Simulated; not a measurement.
# Cl8Li6CoB, r2SCAN: a self-consistent calculation at fixed positions

Program: an electronic-structure code (development build), plane waves with its own PAW datasets. The cell is a crystal's, with a point defect. It was generated, and needn't be a real material.

## Input

Lengths are in Å, energies in eV and positions fractional. Keys for the starting density, mixing and convergence are left out.

```yaml
crystal:
  lattice:
    - [-0.120821, 5.101667, 4.945702]
    - [4.919724, -0.066255, 4.891137]
    - [4.890483, 5.017861, -0.037015]
  atoms:
    - { symbol: Cl, position: [0.777575, 0.25439, 0.245233] }
    - { symbol: Cl, position: [0.24707, 0.759624, 0.235917] }
    - { symbol: Cl, position: [0.240499, 0.761539, 0.762951] }
    - { symbol: Cl, position: [0.758516, 0.238974, 0.76884] }
    - { symbol: Cl, position: [0.245853, 0.237536, 0.743953] }
    - { symbol: Cl, position: [0.753563, 0.752321, 0.257081] }
    - { symbol: Cl, position: [0.20469, 0.26968, 0.292249] }
    - { symbol: Cl, position: [0.771236, 0.759321, 0.734368] }
    - { symbol: Li, position: [0.477866, 0.035314, 0.989875] }
    - { symbol: Li, position: [0.481429, 0.011066, 0.50286] }
    - { symbol: Li, position: [0.985967, 0.495781, 0.508174] }
    - { symbol: Li, position: [0.977972, 0.533662, 0.006268] }
    - { symbol: Li, position: [0.506314, 0.494043, 0.996084] }
    - { symbol: Li, position: [0.990149, 0.986089, 0.521742] }
    - { symbol: Co, position: [0.016788, 0.003112, 0.978775] }
    - { symbol: B, position: [0.51072, 0.559906, 0.457089] }
kpoints:
  mp_grid: { grid: [3, 3, 3], shift: [0.0, 0.0, 0.5] }
magnetization:
  spin_polarized: false
scf:
  occupations: { method: fermi_dirac }
  lower_state_search: "off"
hamiltonian:
  pseudopotentials: { kind: paw }
  xc: r2scan
total_charge: -1
basis:
  ecutwfc: 500
```

## Result

- Free energy: -15199.4376 eV per cell, -949.9649 eV per atom (its zero depends on the PAW datasets)
- Energy extrapolated to zero smearing: -15199.3703 eV per cell
- Valence electrons: 95
- k-points at the start of the run: 14
- Spin: not polarised

Electrons near each atom are the smooth valence density's integral over a sphere (radii in Å: Cl 1.28, Li 1.40, Co 1.39, B 1.15). The spheres may overlap, only waves up to 11 Å⁻¹ are summed, and the values aren't ionic charges.

| Atom | Electrons |
|---|---|
| Cl 1 | 6.31 |
| Cl 2 | 6.33 |
| Cl 3 | 6.39 |
| Cl 4 | 6.36 |
| Cl 5 | 6.38 |
| Cl 6 | 6.37 |
| Cl 7 | 6.35 |
| Cl 8 | 6.35 |
| Li 9 | 2.70 |
| Li 10 | 2.83 |
| Li 11 | 3.07 |
| Li 12 | 2.92 |
| Li 13 | 2.71 |
| Li 14 | 3.01 |
| Co 15 | 16.78 |
| B 16 | 2.26 |

Long-wave Fourier components of the smooth valence density, as its integral over the cell times exp(-iG·r), in electrons:

| h k l | d, Å | Re | Im |
|---|---|---|---|
| 1 0 0 | 5.870 | 17.7 | -1.28 |
| 0 1 0 | 5.783 | 14.5 | 0.37 |
| 0 0 1 | 5.742 | 12.3 | 2.29 |
| 1 1 1 | 5.684 | 14.9 | 1.09 |
| 1 0 1 | 5.091 | 12.9 | 0.46 |
| 0 1 1 | 4.963 | 13.2 | 4.75 |
| 1 1 0 | 4.936 | 12.6 | -3.95 |
| 1 -1 0 | 3.608 | 11.4 | -1.43 |
| 2 1 1 | 3.549 | 11.0 | -3.31 |
| 0 1 -1 | 3.538 | 11.0 | -4.15 |
| 1 0 -1 | 3.533 | 10.4 | -2.25 |
| 1 1 2 | 3.502 | 11.0 | 2.47 |
| 1 2 1 | 3.468 | 11.2 | -2.49 |
| 2 0 1 | 3.088 | 10.3 | -1.08 |

This state isn't known to be the ground state.
